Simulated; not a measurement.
# Zn2F6, PBE: a self-consistent calculation at fixed positions

Program: an electronic-structure code (development build), plane waves with its own PAW datasets. The cell is a known structure type with other elements put in, then strained and with its atoms displaced. It was generated, and needn't be a real material.

## Input

Lengths are in Å, energies in eV and positions fractional. Keys for the starting density, mixing and convergence are left out.

```yaml
crystal:
  lattice:
    - [2.272348, 3.471656, 0.027202]
    - [2.279445, -3.476364, -0.002701]
    - [-0.035935, -0.029102, -6.674279]
  atoms:
    - { symbol: Zn, position: [0.215163, 0.785877, 0.747699] }
    - { symbol: Zn, position: [0.782246, 0.213019, 0.249057] }
    - { symbol: F, position: [0.600877, 0.699847, 0.750297] }
    - { symbol: F, position: [0.706083, 0.602768, 0.25142] }
    - { symbol: F, position: [0.026946, 0.450677, 0.9297] }
    - { symbol: F, position: [0.040404, 0.444864, 0.564268] }
    - { symbol: F, position: [0.447351, 0.026672, 0.072321] }
    - { symbol: F, position: [0.439178, 0.02853, 0.429332] }
kpoints:
  mp_grid: { grid: [5, 5, 3], shift: [0.0, 0.5, 0.0] }
magnetization:
  spin_polarized: false
scf:
  occupations: { method: fermi_dirac }
  lower_state_search: "off"
hamiltonian:
  pseudopotentials: { kind: paw }
  xc: pbe
basis:
  ecutwfc: 420
```

## Result

- Free energy: -11480.9444 eV per cell, -1435.1181 eV per atom (its zero depends on the PAW datasets)
- Energy extrapolated to zero smearing: -11480.7700 eV per cell
- Valence electrons: 66
- k-points at the start of the run: 38
- Spin: not polarised

Electrons near each atom are the smooth valence density's integral over a sphere (radii in Å: Zn 1.40, F 0.96). The spheres may overlap, only waves up to 11 Å⁻¹ are summed, and the values aren't ionic charges.

| Atom | Electrons |
|---|---|
| Zn 1 | 12.24 |
| Zn 2 | 12.36 |
| F 3 | 6.65 |
| F 4 | 6.65 |
| F 5 | 6.63 |
| F 6 | 6.63 |
| F 7 | 6.66 |
| F 8 | 6.63 |

Long-wave Fourier components of the smooth valence density, as its integral over the cell times exp(-iG·r), in electrons:

| h k l | d, Å | Re | Im |
|---|---|---|---|
| 0 0 1 | 6.674 | -0.27 | -0.32 |
| 0 1 0 | 3.811 | -2.22 | 3.51 |
| 1 0 0 | 3.804 | -2.34 | 2.76 |
| 1 -1 0 | 3.474 | -26.6 | -0.11 |
| 0 0 2 | 3.337 | -14.0 | -0.02 |
| 1 0 -1 | 3.324 | -18.3 | -5.53 |
| 0 1 -1 | 3.316 | 18.2 | 6.71 |
| 0 1 1 | 3.303 | -18.1 | -6.53 |
| 1 0 1 | 3.285 | 18.1 | 7.16 |
| 1 -1 -1 | 3.092 | 3.99 | -0.54 |
| 1 -1 1 | 3.071 | -4.66 | 0.20 |
| 1 0 -2 | 2.526 | 3.02 | -11.5 |
| 0 1 -2 | 2.516 | 1.80 | -10.2 |
| 0 1 2 | 2.505 | 1.87 | -11.2 |

This state isn't known to be the ground state.
